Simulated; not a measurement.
# Br6TeK2, PBE: a self-consistent calculation at fixed positions

Program: an electronic-structure code (development build), plane waves with its own PAW datasets. The cell is strained, with displaced atoms. It was generated, and needn't be a real material.

## Input

Lengths are in Å, energies in eV and positions fractional. Keys for the starting density, mixing and convergence are left out.

```yaml
crystal:
  lattice:
    - [-0.100029, 5.432838, 5.493368]
    - [5.423741, -0.142677, 5.536017]
    - [5.320754, 5.372499, -0.039691]
  atoms:
    - { symbol: Br, position: [0.75107, 0.257597, 0.265232] }
    - { symbol: Br, position: [0.240398, 0.776623, 0.249335] }
    - { symbol: Br, position: [0.248202, 0.750847, 0.771063] }
    - { symbol: Br, position: [0.750114, 0.268795, 0.76287] }
    - { symbol: Br, position: [0.263711, 0.252934, 0.737248] }
    - { symbol: Br, position: [0.733226, 0.761129, 0.245948] }
    - { symbol: Te, position: [0.000186, 0.990552, 0.995464] }
    - { symbol: K, position: [0.261064, 0.215433, 0.250358] }
    - { symbol: K, position: [0.755123, 0.737728, 0.7738] }
kpoints:
  mp_grid: { grid: [3, 3, 3], shift: [0.0, 0.5, 0.0] }
magnetization:
  spin_polarized: false
scf:
  occupations: { method: fermi_dirac }
  lower_state_search: "off"
hamiltonian:
  pseudopotentials: { kind: paw }
  xc: pbe
basis:
  ecutwfc: 420
```

## Result

- Free energy: -26763.4518 eV per cell, -2973.7169 eV per atom (its zero depends on the PAW datasets)
- Energy extrapolated to zero smearing: -26763.4517 eV per cell
- Valence electrons: 76
- k-points at the start of the run: 14
- Spin: not polarised

Electrons near each atom are the smooth valence density's integral over a sphere (radii in Å: Br 1.40, Te 1.40, K 1.40). The spheres may overlap, only waves up to 11 Å⁻¹ are summed, and the values aren't ionic charges.

| Atom | Electrons |
|---|---|
| Br 1 | 6.02 |
| Br 2 | 6.05 |
| Br 3 | 6.09 |
| Br 4 | 6.05 |
| Br 5 | 6.00 |
| Br 6 | 6.02 |
| Te 7 | 13.82 |
| K 8 | 7.77 |
| K 9 | 7.77 |

Long-wave Fourier components of the smooth valence density, as its integral over the cell times exp(-iG·r), in electrons:

| h k l | d, Å | Re | Im |
|---|---|---|---|
| 0 1 0 | 6.435 | 15.1 | 0.73 |
| 1 0 0 | 6.369 | 12.7 | 0.06 |
| 0 0 1 | 6.273 | 15.1 | 0.14 |
| 1 1 1 | 6.214 | 11.6 | 0.84 |
| 1 1 0 | 5.534 | 9.60 | -1.75 |
| 1 0 1 | 5.471 | 9.61 | 1.73 |
| 0 1 1 | 5.419 | 9.55 | -0.20 |
| 1 -1 0 | 3.924 | 14.5 | -4.34 |
| 0 1 -1 | 3.920 | 14.6 | 5.49 |
| 1 2 1 | 3.872 | 14.0 | 2.82 |
| 1 0 -1 | 3.872 | 14.8 | -0.07 |
| 2 1 1 | 3.862 | 14.7 | 0.24 |
| 1 1 2 | 3.780 | 14.7 | 4.72 |
| 1 2 0 | 3.353 | 8.75 | 0.79 |

This state isn't known to be the ground state.
